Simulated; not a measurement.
# Ag4In2La2, r2SCAN: a self-consistent calculation at fixed positions

Program: an electronic-structure code (development build), plane waves with its own PAW datasets. The cell is strained, with displaced atoms. It was generated, and needn't be a real material.

## Input

Lengths are in Å, energies in eV and positions fractional. Keys for the starting density, mixing and convergence are left out.

```yaml
crystal:
  lattice:
    - [-3.456442, 7.278204, 3.848302]
    - [3.463189, 0.11183, 3.631389]
    - [3.460748, 3.58412, 0.114271]
  atoms:
    - { symbol: Ag, position: [0.124455, 0.365548, 0.251579] }
    - { symbol: Ag, position: [0.62798, 0.899273, 0.236216] }
    - { symbol: Ag, position: [0.373839, 0.12933, 0.763504] }
    - { symbol: Ag, position: [0.863396, 0.623754, 0.754811] }
    - { symbol: In, position: [0.998164, 0.998959, 0.000747] }
    - { symbol: In, position: [0.493669, 0.474329, 0.010883] }
    - { symbol: La, position: [0.258408, 0.757581, 0.48831] }
    - { symbol: La, position: [0.746169, 0.25347, 0.501692] }
kpoints:
  mp_grid: { grid: [2, 4, 5], shift: [0.5, 0.5, 0.0] }
magnetization:
  spin_polarized: false
scf:
  occupations: { method: fermi_dirac }
  lower_state_search: "off"
hamiltonian:
  pseudopotentials: { kind: paw }
  xc: r2scan
basis:
  ecutwfc: 500
```

## Result

- Free energy: -54171.7241 eV per cell, -6771.4655 eV per atom (its zero depends on the PAW datasets)
- Energy extrapolated to zero smearing: -54171.6733 eV per cell
- Valence electrons: 124
- k-points at the start of the run: 20
- Spin: not polarised

Electrons near each atom are the smooth valence density's integral over a sphere (radii in Å: Ag 1.40, In 1.40, La 1.40). The spheres may overlap, only waves up to 11 Å⁻¹ are summed, and the values aren't ionic charges.

| Atom | Electrons |
|---|---|
| Ag 1 | 18.13 |
| Ag 2 | 18.16 |
| Ag 3 | 18.16 |
| Ag 4 | 18.13 |
| In 5 | 11.45 |
| In 6 | 11.49 |
| La 7 | 8.25 |
| La 8 | 8.26 |

Long-wave Fourier components of the smooth valence density, as the integral over the cell of the density times exp(-iG·r), in electrons:

| h k l | d, Å | Re | Im |
|---|---|---|---|
| 1 0 0 | 8.367 | -1.30 | 0.75 |
| 0 1 0 | 4.276 | 2.09 | -4.29 |
| 1 0 1 | 4.237 | -2.21 | -0.16 |
| 0 1 1 | 4.227 | 0.05 | -3.15 |
| 1 1 1 | 4.189 | 6.33 | 1.65 |
| 2 0 0 | 4.184 | 3.87 | 1.19 |
| 1 -1 0 | 4.024 | 7.17 | -1.45 |
| 0 0 1 | 4.020 | 9.75 | -1.06 |
| 1 1 0 | 3.623 | -28.8 | 2.06 |
| 2 0 1 | 3.579 | -28.7 | -1.01 |
| 1 -1 -1 | 3.460 | -28.6 | -3.48 |
| 2 1 1 | 3.398 | 1.20 | 2.52 |
| 1 0 -1 | 3.217 | -0.21 | 0.51 |
| 2 -1 0 | 3.204 | 3.03 | 0.24 |

This state isn't known to be the ground state.
